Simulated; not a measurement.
# As4Ti4, PBE: a self-consistent calculation at fixed positions

Program: an electronic-structure code (development build), plane waves with its own PAW datasets. The cell is a crystal's, with a point defect. It was generated, and needn't be a real material.

## Input

Lengths are in Å, energies in eV and positions fractional. Keys for the starting density, mixing and convergence are left out.

```yaml
crystal:
  lattice:
    - [1.840589, 3.202123, -0.01345]
    - [-1.840248, 3.201926, -0.003699]
    - [-0.032859, -0.033364, 12.532671]
  atoms:
    - { symbol: As, position: [0.017181, 0.016767, 0.002477] }
    - { symbol: As, position: [0.971708, 0.043088, 0.497622] }
    - { symbol: As, position: [0.331559, 0.34548, 0.751421] }
    - { symbol: Ti, position: [0.638135, 0.658619, 0.245865] }
    - { symbol: As, position: [0.346189, 0.286663, 0.131833] }
    - { symbol: Ti, position: [0.678478, 0.637842, 0.622566] }
    - { symbol: Ti, position: [0.367171, 0.324967, 0.369623] }
    - { symbol: Ti, position: [0.662102, 0.681805, 0.878777] }
kpoints:
  mp_grid: { grid: [6, 6, 2], shift: [0.5, 0.0, 0.0] }
magnetization:
  spin_polarized: false
scf:
  occupations: { method: fermi_dirac }
  lower_state_search: "off"
hamiltonian:
  pseudopotentials: { kind: paw }
  xc: pbe
basis:
  ecutwfc: 420
```

## Result

- Free energy: -29425.3067 eV per cell, -3678.1633 eV per atom (its zero depends on the PAW datasets)
- Energy extrapolated to zero smearing: -29425.1771 eV per cell
- Valence electrons: 108
- k-points at the start of the run: 36
- Spin: not polarised

Electrons near each atom are the smooth valence density's integral over a sphere (radii in Å: As 1.40, Ti 1.40). The spheres may overlap, only waves up to 11 Å⁻¹ are summed, and the values aren't ionic charges.

| Atom | Electrons |
|---|---|
| As 1 | 14.20 |
| As 2 | 14.29 |
| As 3 | 14.26 |
| Ti 4 | 11.09 |
| As 5 | 14.27 |
| Ti 6 | 10.85 |
| Ti 7 | 10.98 |
| Ti 8 | 10.86 |

Long-wave Fourier components of the smooth valence density, as its integral over the cell times exp(-iG·r), in electrons:

| h k l | d, Å | Re | Im |
|---|---|---|---|
| 0 0 1 | 12.532 | 2.45 | -0.60 |
| 0 0 2 | 6.266 | 1.89 | -3.25 |
| 0 0 3 | 4.178 | -3.35 | -3.57 |
| 1 1 0 | 3.202 | -3.22 | 0.48 |
| 1 0 0 | 3.191 | -7.79 | -3.48 |
| 0 1 0 | 3.191 | -3.51 | -10.4 |
| 0 0 4 | 3.133 | 6.05 | 1.51 |
| 1 1 -1 | 3.106 | -7.35 | 0.05 |
| 1 1 1 | 3.098 | -0.65 | -1.15 |
| 1 0 -1 | 3.098 | 3.51 | -7.60 |
| 0 1 1 | 3.094 | -4.03 | -2.98 |
| 0 1 -1 | 3.091 | 8.21 | 3.81 |
| 1 0 1 | 3.087 | -5.74 | -2.48 |
| 1 1 -2 | 2.857 | 26.5 | -9.59 |

This state isn't known to be the ground state.
